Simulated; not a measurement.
# Mo2Zn2O8, a composed functional: a self-consistent calculation at fixed positions

Program: an electronic-structure code (development build), plane waves with its own PAW datasets. The cell is a slab in vacuum. It was generated, and needn't be a real material.

## Input

Lengths are in Å, energies in eV and positions fractional. Keys for the starting density, mixing and convergence are left out.

```yaml
crystal:
  lattice:
    - [4.8971, 0.0, 0.0]
    - [-0.153032, -5.655239, 0.0]
    - [0.0, 0.0, 20.56777609]
  atoms:
    - { symbol: Mo, position: [0.229562, 0.821721, 0.58444308] }
    - { symbol: Mo, position: [0.733947, 0.20373, 0.58673218] }
    - { symbol: Zn, position: [0.746689, 0.689889, 0.47447907] }
    - { symbol: Zn, position: [0.235827, 0.320227, 0.47271231] }
    - { symbol: O, position: [0.40097, 0.633942, 0.41998294] }
    - { symbol: O, position: [0.077873, 0.628745, 0.52978367] }
    - { symbol: O, position: [0.583043, 0.376815, 0.52931047] }
    - { symbol: O, position: [0.898814, 0.380895, 0.42333971] }
    - { symbol: O, position: [0.543335, 0.900243, 0.53935699] }
    - { symbol: O, position: [0.939731, 0.898665, 0.41338592] }
    - { symbol: O, position: [0.428768, 0.108082, 0.41326782] }
    - { symbol: O, position: [0.046956, 0.11179, 0.53549691] }
kpoints:
  mp_grid: { grid: [4, 3, 1], shift: [0.5, 0.5, 0.0] }
magnetization:
  spin_polarized: false
scf:
  occupations: { method: fermi_dirac }
  lower_state_search: "off"
hamiltonian:
  pseudopotentials: { kind: paw }
  xc: { exchange: { b88: 0.77, rpw86: 0.23 }, correlation: pbesol }
efield:
  axis: 3
  dipole_correction: true
  amplitude: -0.078
basis:
  ecutwfc: 420
```

## Result

- Free energy: -21193.0373 eV per cell, -1766.0864 eV per atom (its zero depends on the PAW datasets)
- Energy extrapolated to zero smearing: -21192.7731 eV per cell
- Valence electrons: 100
- k-points at the start of the run: 6
- Spin: not polarised

Electrons near each atom are the smooth valence density's integral over a sphere (radii in Å: Mo 1.40, Zn 1.40, O 0.95). The spheres may overlap, only waves up to 11 Å⁻¹ are summed, and the values aren't ionic charges.

| Atom | Electrons |
|---|---|
| Mo 1 | 13.34 |
| Mo 2 | 13.18 |
| Zn 3 | 11.66 |
| Zn 4 | 11.74 |
| O 5 | 5.27 |
| O 6 | 5.76 |
| O 7 | 5.76 |
| O 8 | 5.31 |
| O 9 | 5.69 |
| O 10 | 5.21 |
| O 11 | 5.20 |
| O 12 | 5.66 |

Long-wave Fourier components of the smooth valence density, as the integral over the cell of the density times exp(-iG·r), in electrons:

| h k l | d, Å | Re | Im |
|---|---|---|---|
| 0 0 1 | 20.568 | -91.0 | 3.16 |
| 0 0 2 | 10.284 | 67.2 | -4.75 |
| 0 0 3 | 6.856 | -36.7 | 4.44 |
| 0 1 0 | 5.655 | 1.87 | -0.42 |
| 0 1 1 | 5.453 | 0.16 | 5.58 |
| 0 1 -1 | 5.453 | -0.84 | -4.96 |
| 0 0 4 | 5.142 | 8.25 | -3.06 |
| 0 1 2 | 4.955 | -4.32 | -9.41 |
| 0 1 -2 | 4.955 | -2.85 | 9.35 |
| 1 0 0 | 4.895 | 1.15 | -0.19 |
| 1 0 1 | 4.762 | -1.61 | 0.11 |
| 1 0 -1 | 4.762 | -0.71 | 0.24 |
| 1 0 2 | 4.420 | 1.85 | 0.07 |
| 1 0 -2 | 4.420 | 0.47 | -0.29 |

This state isn't known to be the ground state.
